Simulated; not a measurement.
# TlS2Cr, r2SCAN +U: a self-consistent calculation at fixed positions

Program: an electronic-structure code (development build), plane waves with its own PAW datasets. The cell is strained, with displaced atoms. It was generated, and needn't be a real material.

## Input

Lengths are in Å, energies in eV and positions fractional. Keys for the starting density, mixing and convergence are left out.

```yaml
crystal:
  lattice:
    - [3.563969, -0.009181, -0.006243]
    - [-1.789936, 3.084368, 0.007539]
    - [-1.797528, 1.041715, 7.362448]
  atoms:
    - { symbol: Tl, position: [0.062904, 0.789343, 0.502316] }
    - { symbol: S, position: [0.413632, 0.664628, 0.188646] }
    - { symbol: Cr, position: [0.036262, 0.011541, 0.995093] }
    - { symbol: S, position: [0.611954, 0.40498, 0.826909] }
kpoints:
  mp_grid: { grid: [6, 6, 3], shift: [0.5, 0.0, 0.0] }
magnetization:
  spin_polarized: true
scf:
  occupations: { method: methfessel_paxton, width: 0.0485 }
hamiltonian:
  pseudopotentials: { kind: paw }
  xc: r2scan
  hubbard:
    projectors: all-electron-ortho-atomic
    sites:
      - { species: Cr, l: d, u_eff: 5.76 }
      - { species: S, l: p, u_eff: 0.0 }
    v: [{ species: [Cr, S], l: [d, p], v: 0.98, r_cut: 2.769 }]
basis:
  ecutwfc: 500
```

## Result

- Free energy: -16653.6652 eV per cell, -4163.4163 eV per atom (its zero depends on the PAW datasets)
- Energy extrapolated to zero smearing: -16653.6652 eV per cell
- Valence electrons: 39
- k-points at the start of the run: 54
- Spin: collinear
- Total spin moment of the cell: about 3.0 μB

Electrons near each atom are the smooth valence density's integral over a sphere (radii in Å: Tl 1.40, S 1.32, Cr 1.40). The spheres may overlap, only waves up to 11 Å⁻¹ are summed, and the values aren't ionic charges. The spin moments are the program's own, from other spheres that don't overlap.

| Atom | Electrons | Spin moment, μB |
|---|---|---|
| Tl 1 | 11.21 | -0.02 |
| S 2 | 5.42 | -0.17 |
| Cr 3 | 13.29 | 3.02 |
| S 4 | 5.48 | -0.17 |

Long-wave Fourier components of the smooth valence density, as the integral over the cell of the density times exp(-iG·r), in electrons:

| h k l | d, Å | Re | Im |
|---|---|---|---|
| 0 0 1 | 7.358 | 5.87 | 0.33 |
| 0 0 2 | 3.679 | 14.1 | 0.83 |
| 1 -1 -1 | 3.064 | 5.62 | 4.39 |
| 0 1 0 | 3.049 | 7.46 | 6.98 |
| 1 0 0 | 3.048 | 11.2 | -4.52 |
| 1 -1 0 | 2.974 | 8.81 | -8.15 |
| 0 1 1 | 2.969 | 9.34 | -7.56 |
| 1 0 -1 | 2.966 | 3.58 | 0.20 |
| 1 -1 -2 | 2.702 | 4.18 | -8.90 |
| 1 0 1 | 2.686 | -0.82 | 1.25 |
| 0 1 -1 | 2.686 | 3.18 | -6.16 |
| 0 1 2 | 2.529 | 13.3 | 4.25 |
| 1 -1 1 | 2.527 | 12.6 | 4.86 |
| 1 0 -2 | 2.527 | 16.7 | -4.36 |

This state isn't known to be the ground state.
